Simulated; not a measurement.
# Na4Mg2Pb2, PBE: a self-consistent calculation at fixed positions

Program: an electronic-structure code (development build), plane waves with its own PAW datasets. The cell matches entry 4338303 of the Crystallography Open Database, at 0.975 times its volume per atom.

## Input

Lengths are in Å, energies in eV and positions fractional. Keys for the starting density, mixing and convergence are left out.

```yaml
crystal:
  lattice:
    - [5.066709, 0.0, 0.0]
    - [-2.533355, 4.387899, 0.0]
    - [0.0, 0.0, 10.084834]
  atoms:
    - { symbol: Na, position: [0.3333, 0.6667, 0.5808] }
    - { symbol: Na, position: [0.6666, 0.3333, 0.0808] }
    - { symbol: Na, position: [0.3333, 0.6667, 0.9192] }
    - { symbol: Na, position: [0.6667, 0.3334, 0.4192] }
    - { symbol: Mg, position: [0.0, 0.0, 0.25] }
    - { symbol: Mg, position: [0.0, 0.0, 0.75] }
    - { symbol: Pb, position: [0.3333, 0.6667, 0.25] }
    - { symbol: Pb, position: [0.6666, 0.3333, 0.75] }
kpoints:
  mp_grid: { grid: [4, 4, 2], shift: [0.0, 0.0, 0.5] }
magnetization:
  spin_polarized: false
scf:
  occupations: { method: fermi_dirac, width: 0.0568 }
  lower_state_search: "off"
hamiltonian:
  pseudopotentials: { kind: paw }
  xc: pbe
basis:
  ecutwfc: 420
```

## Result

- Free energy: -33607.0404 eV per cell, -4200.8801 eV per atom (its zero depends on the PAW datasets)
- Energy extrapolated to zero smearing: -33607.0288 eV per cell
- Valence electrons: 84
- k-points at the start of the run: 16
- Spin: not polarised

Electrons near each atom are the smooth valence density's integral over a sphere (radii in Å: Na 1.40, Mg 1.40, Pb 1.40). The spheres may overlap, only waves up to 11 Å⁻¹ are summed, and the values aren't ionic charges.

| Atom | Electrons |
|---|---|
| Na 1 | 8.26 |
| Na 2 | 8.26 |
| Na 3 | 8.26 |
| Na 4 | 8.26 |
| Mg 5 | 8.86 |
| Mg 6 | 8.86 |
| Pb 7 | 12.17 |
| Pb 8 | 12.17 |

Long-wave Fourier components of the smooth valence density, as its integral over the cell times exp(-iG·r), in electrons:

| h k l | d, Å | Re | Im |
|---|---|---|---|
| 0 0 2 | 5.042 | -22.8 | 0.00 |
| 0 1 0 | 4.388 | -9.07 | 0.00 |
| 1 -1 0 | 4.388 | -9.08 | -0.01 |
| 1 0 0 | 4.388 | -9.08 | -0.01 |
| 0 1 1 | 4.024 | 4.49 | 0.00 |
| 0 1 -1 | 4.024 | -4.48 | 0.00 |
| 1 -1 1 | 4.024 | 4.48 | 0.00 |
| 1 -1 -1 | 4.024 | -4.48 | 0.00 |
| 1 0 1 | 4.024 | -4.48 | -0.01 |
| 1 0 -1 | 4.024 | 4.48 | 0.00 |
| 0 1 2 | 3.310 | -13.8 | 0.00 |
| 0 1 -2 | 3.310 | -13.8 | 0.00 |
| 1 -1 2 | 3.310 | -13.8 | 0.00 |
| 1 -1 -2 | 3.310 | -13.8 | 0.00 |

This state isn't known to be the ground state.
